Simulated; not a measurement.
# HoTl3, r2SCAN: a self-consistent calculation at fixed positions

Program: an electronic-structure code (development build), plane waves with its own PAW datasets. The cell is a known structure type with other elements put in, at an estimated volume. It was generated, and needn't be a real material.

## Input

Lengths are in Å, energies in eV and positions fractional. Keys for the starting density, mixing and convergence are left out.

```yaml
crystal:
  lattice:
    - [4.723159, 0.0, 0.0]
    - [0.0, 4.723159, 0.0]
    - [0.0, 0.0, 4.723159]
  atoms:
    - { symbol: Ho, position: [0.0, 0.0, 0.0] }
    - { symbol: Tl, position: [0.0, 0.5, 0.5] }
    - { symbol: Tl, position: [0.5, 0.0, 0.5] }
    - { symbol: Tl, position: [0.5, 0.5, 0.0] }
kpoints:
  mp_grid: { grid: [4, 4, 4], shift: [0.0, 0.0, 0.0] }
magnetization:
  spin_polarized: false
scf:
  occupations: { method: fermi_dirac }
  lower_state_search: "off"
hamiltonian:
  pseudopotentials: { kind: paw }
  xc: r2scan
basis:
  ecutwfc: 500
```

## Result

- Free energy: -45704.9475 eV per cell, -11426.2369 eV per atom (its zero depends on the PAW datasets)
- Energy extrapolated to zero smearing: -45704.7366 eV per cell
- Valence electrons: 60
- k-points at the start of the run: 10
- Spin: not polarised

Electrons near each atom are the smooth valence density's integral over a sphere (radii in Å: Ho 1.40, Tl 1.40). The spheres may overlap, only waves up to 11 Å⁻¹ are summed, and the values aren't ionic charges.

| Atom | Electrons |
|---|---|
| Ho 1 | 18.87 |
| Tl 2 | 11.35 |
| Tl 3 | 11.35 |
| Tl 4 | 11.35 |

Long-wave Fourier components of the smooth valence density, as its integral over the cell times exp(-iG·r), in electrons:

| h k l | d, Å | Re | Im |
|---|---|---|---|
| 0 0 1 | 4.723 | 7.22 | 0.00 |
| 0 1 0 | 4.723 | 7.22 | 0.00 |
| 1 0 0 | 4.723 | 7.22 | 0.00 |
| 0 1 1 | 3.340 | 6.70 | 0.00 |
| 0 1 -1 | 3.340 | 6.70 | 0.00 |
| 1 0 1 | 3.340 | 6.70 | 0.00 |
| 1 0 -1 | 3.340 | 6.70 | 0.00 |
| 1 1 0 | 3.340 | 6.70 | 0.00 |
| 1 -1 0 | 3.340 | 6.70 | 0.00 |
| 1 1 1 | 2.727 | 31.2 | 0.00 |
| 1 1 -1 | 2.727 | 31.2 | 0.00 |
| 1 -1 1 | 2.727 | 31.2 | 0.00 |
| 1 -1 -1 | 2.727 | 31.2 | 0.00 |
| 0 0 2 | 2.362 | 26.4 | 0.00 |

A later search on this cell and these settings reached a state 37 meV per atom lower, so the state above isn't the ground state.
